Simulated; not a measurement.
# Cu4As4S4, a composed functional: a self-consistent calculation at fixed positions

Program: an electronic-structure code (development build), plane waves with its own PAW datasets. The cell matches entry 2217766 of the Crystallography Open Database, at 0.985 times its volume per atom.

## Input

Lengths are in Å, energies in eV and positions fractional. Keys for the starting density, mixing and convergence are left out.

```yaml
crystal:
  lattice:
    - [11.29058071, 0.0, 0.0]
    - [0.0, 3.73463793, 0.0]
    - [0.0, 0.0, 5.42588672]
  atoms:
    - { symbol: Cu, position: [0.17454, 0.25, 0.06264] }
    - { symbol: Cu, position: [0.32546, 0.75, 0.56264] }
    - { symbol: Cu, position: [0.67454, 0.25, 0.43736] }
    - { symbol: Cu, position: [0.82546, 0.75, 0.93736] }
    - { symbol: As, position: [0.01373, 0.25, 0.35177] }
    - { symbol: As, position: [0.48627, 0.75, 0.85177] }
    - { symbol: As, position: [0.51373, 0.25, 0.14823] }
    - { symbol: As, position: [0.98627, 0.75, 0.64823] }
    - { symbol: S, position: [0.16576, 0.75, 0.8196] }
    - { symbol: S, position: [0.33424, 0.25, 0.3196] }
    - { symbol: S, position: [0.66576, 0.75, 0.6804] }
    - { symbol: S, position: [0.83424, 0.25, 0.1804] }
kpoints:
  mp_grid: { grid: [2, 5, 4], shift: [0.0, 0.5, 0.5] }
magnetization:
  spin_polarized: false
scf:
  occupations: { method: fermi_dirac, width: 0.1176 }
  lower_state_search: "off"
hamiltonian:
  pseudopotentials: { kind: paw }
  xc: { exchange: b88, correlation: pbe }
basis:
  ecutwfc: 420
```

## Result

- Free energy: -49626.5894 eV per cell, -4135.5491 eV per atom (its zero depends on the PAW datasets)
- Energy extrapolated to zero smearing: -49626.5762 eV per cell
- Valence electrons: 160
- k-points at the start of the run: 12
- Spin: not polarised

Electrons near each atom are the smooth valence density's integral over a sphere (radii in Å: Cu 1.40, As 1.40, S 1.32). The spheres may overlap, only waves up to 11 Å⁻¹ are summed, and the values aren't ionic charges.

| Atom | Electrons |
|---|---|
| Cu 1 | 18.84 |
| Cu 2 | 18.84 |
| Cu 3 | 18.84 |
| Cu 4 | 18.84 |
| As 5 | 14.22 |
| As 6 | 14.22 |
| As 7 | 14.22 |
| As 8 | 14.22 |
| S 9 | 5.52 |
| S 10 | 5.52 |
| S 11 | 5.52 |
| S 12 | 5.52 |

Long-wave Fourier components of the smooth valence density, as its integral over the cell times exp(-iG·r), in electrons:

| h k l | d, Å | Re | Im |
|---|---|---|---|
| 2 0 0 | 5.645 | 1.53 | 0.00 |
| 1 0 1 | 4.891 | 2.61 | 0.00 |
| 1 0 -1 | 4.891 | 2.61 | 0.00 |
| 2 0 1 | 3.912 | -14.9 | 0.00 |
| 2 0 -1 | 3.912 | 14.9 | 0.00 |
| 2 1 0 | 3.115 | -45.5 | 0.00 |
| 2 -1 0 | 3.115 | 45.5 | 0.00 |
| 3 0 1 | 3.092 | -82.2 | 0.00 |
| 3 0 -1 | 3.092 | -82.2 | 0.00 |
| 0 1 1 | 3.076 | -65.0 | 0.00 |
| 0 1 -1 | 3.076 | 65.0 | 0.00 |
| 1 1 1 | 2.968 | -42.0 | 0.00 |
| 1 1 -1 | 2.968 | -42.0 | 0.00 |
| 1 -1 1 | 2.968 | 42.0 | 0.00 |

This state isn't known to be the ground state.
